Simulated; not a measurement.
# Pb3Ca, r2SCAN: a self-consistent calculation at fixed positions

Program: an electronic-structure code (development build), plane waves with its own PAW datasets. The cell is a crystal's, with a point defect. It was generated, and needn't be a real material.

## Input

Lengths are in Å, energies in eV and positions fractional. Keys for the starting density, mixing and convergence are left out.

```yaml
crystal:
  lattice:
    - [5.024362, 0.000472, -0.007205]
    - [0.000472, 5.00418, 0.012649]
    - [-0.007205, 0.012649, 5.007908]
  atoms:
    - { symbol: Pb, position: [0.948894, 0.015925, 0.939352] }
    - { symbol: Pb, position: [0.007968, 0.482815, 0.515834] }
    - { symbol: Ca, position: [0.493238, 0.04081, 0.515746] }
    - { symbol: Pb, position: [0.498834, 0.504923, 0.033598] }
kpoints:
  mp_grid: { grid: [4, 4, 4], shift: [0.5, 0.5, 0.0] }
magnetization:
  spin_polarized: false
scf:
  occupations: { method: fermi_dirac }
  lower_state_search: "off"
hamiltonian:
  pseudopotentials: { kind: paw }
  xc: r2scan
basis:
  ecutwfc: 500
```

## Result

- Free energy: -37585.5682 eV per cell, -9396.3920 eV per atom (its zero depends on the PAW datasets)
- Energy extrapolated to zero smearing: -37585.5442 eV per cell
- Valence electrons: 52
- k-points at the start of the run: 32
- Spin: not polarised

Electrons near each atom are the smooth valence density's integral over a sphere (radii in Å: Pb 1.40, Ca 1.40). The spheres may overlap, only waves up to 11 Å⁻¹ are summed, and the values aren't ionic charges.

| Atom | Electrons |
|---|---|
| Pb 1 | 12.03 |
| Pb 2 | 12.02 |
| Ca 3 | 8.38 |
| Pb 4 | 12.00 |

Long-wave Fourier components of the smooth valence density, as its integral over the cell times exp(-iG·r), in electrons:

| h k l | d, Å | Re | Im |
|---|---|---|---|
| 1 0 0 | 5.024 | 2.69 | 2.50 |
| 0 0 1 | 5.008 | 2.31 | 3.62 |
| 0 1 0 | 5.004 | -3.47 | -3.89 |
| 1 0 -1 | 3.552 | -2.38 | -1.96 |
| 0 1 1 | 3.549 | 2.86 | 6.82 |
| 1 1 0 | 3.546 | 2.46 | 2.57 |
| 1 -1 0 | 3.545 | 2.14 | 3.43 |
| 1 0 1 | 3.542 | -4.31 | 8.32 |
| 0 1 -1 | 3.531 | 1.59 | -2.82 |
| 1 -1 -1 | 2.901 | 26.4 | 3.75 |
| 1 1 1 | 2.896 | 25.2 | 0.43 |
| 1 1 -1 | 2.892 | 26.6 | 0.69 |
| 1 -1 1 | 2.886 | 24.2 | 3.16 |
| 2 0 0 | 2.512 | 21.6 | 3.48 |

This state isn't known to be the ground state.
